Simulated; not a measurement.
# YbAs, a composed functional: a self-consistent calculation at fixed positions

Program: an electronic-structure code (development build), plane waves with its own PAW datasets. The cell is a known structure type with other elements put in, at an estimated volume. It was generated, and needn't be a real material.

## Input

Lengths are in Å, energies in eV and positions fractional. Keys for the starting density, mixing and convergence are left out.

```yaml
crystal:
  lattice:
    - [0.0, 2.878205, 2.878205]
    - [2.878205, 0.0, 2.878205]
    - [2.878205, 2.878205, 0.0]
  atoms:
    - { symbol: Yb, position: [0.0, 0.0, 0.0], spin: 1.0 }
    - { symbol: As, position: [0.5, 0.5, 0.5] }
kpoints:
  mp_grid: { grid: [5, 5, 5], shift: [0, 0, 0] }
magnetization:
  spin_polarized: true
scf:
  occupations: { method: gaussian, width: 0.2682 }
hamiltonian:
  pseudopotentials: { kind: paw }
  xc: { exchange: pbe, correlation: pbe, exx: { coeff: 0.187 } }
basis:
  ecutwfc: 420
```

## Result

- Free energy: -18651.7218 eV per cell, -9325.8609 eV per atom (its zero depends on the PAW datasets)
- Energy extrapolated to zero smearing: -18651.7120 eV per cell
- Valence electrons: 39
- k-points at the start of the run: 10
- Spin: collinear
- Total spin moment of the cell: about 0.9 μB

Electrons near each atom are the smooth valence density's integral over a sphere (radii in Å: Yb 1.40, As 1.40). The spheres may overlap, only waves up to 11 Å⁻¹ are summed, and the values aren't ionic charges. The spin moments are the program's own, from other spheres that don't overlap.

| Atom | Electrons | Spin moment, μB |
|---|---|---|
| Yb 1 | 21.83 | 0.89 |
| As 2 | 14.29 | 0.03 |

Long-wave Fourier components of the smooth valence density, as its integral over the cell times exp(-iG·r), in electrons:

| h k l | d, Å | Re | Im |
|---|---|---|---|
| 1 1 1 | 3.324 | 6.36 | 0.00 |
| 0 1 0 | 3.324 | 6.37 | 0.00 |
| 1 0 0 | 3.324 | 6.37 | 0.00 |
| 0 0 1 | 3.324 | 6.37 | 0.00 |
| 0 1 1 | 2.878 | 25.7 | 0.00 |
| 1 0 1 | 2.878 | 25.7 | 0.00 |
| 1 1 0 | 2.878 | 25.7 | 0.00 |
| 1 2 1 | 2.035 | 19.2 | 0.00 |
| 2 1 1 | 2.035 | 19.2 | 0.00 |
| 0 1 -1 | 2.035 | 19.2 | 0.00 |
| 1 0 -1 | 2.035 | 19.2 | 0.00 |
| 1 1 2 | 2.035 | 19.2 | 0.00 |
| 1 -1 0 | 2.035 | 19.2 | 0.00 |
| 1 2 2 | 1.736 | 3.88 | 0.00 |

This state isn't known to be the ground state.
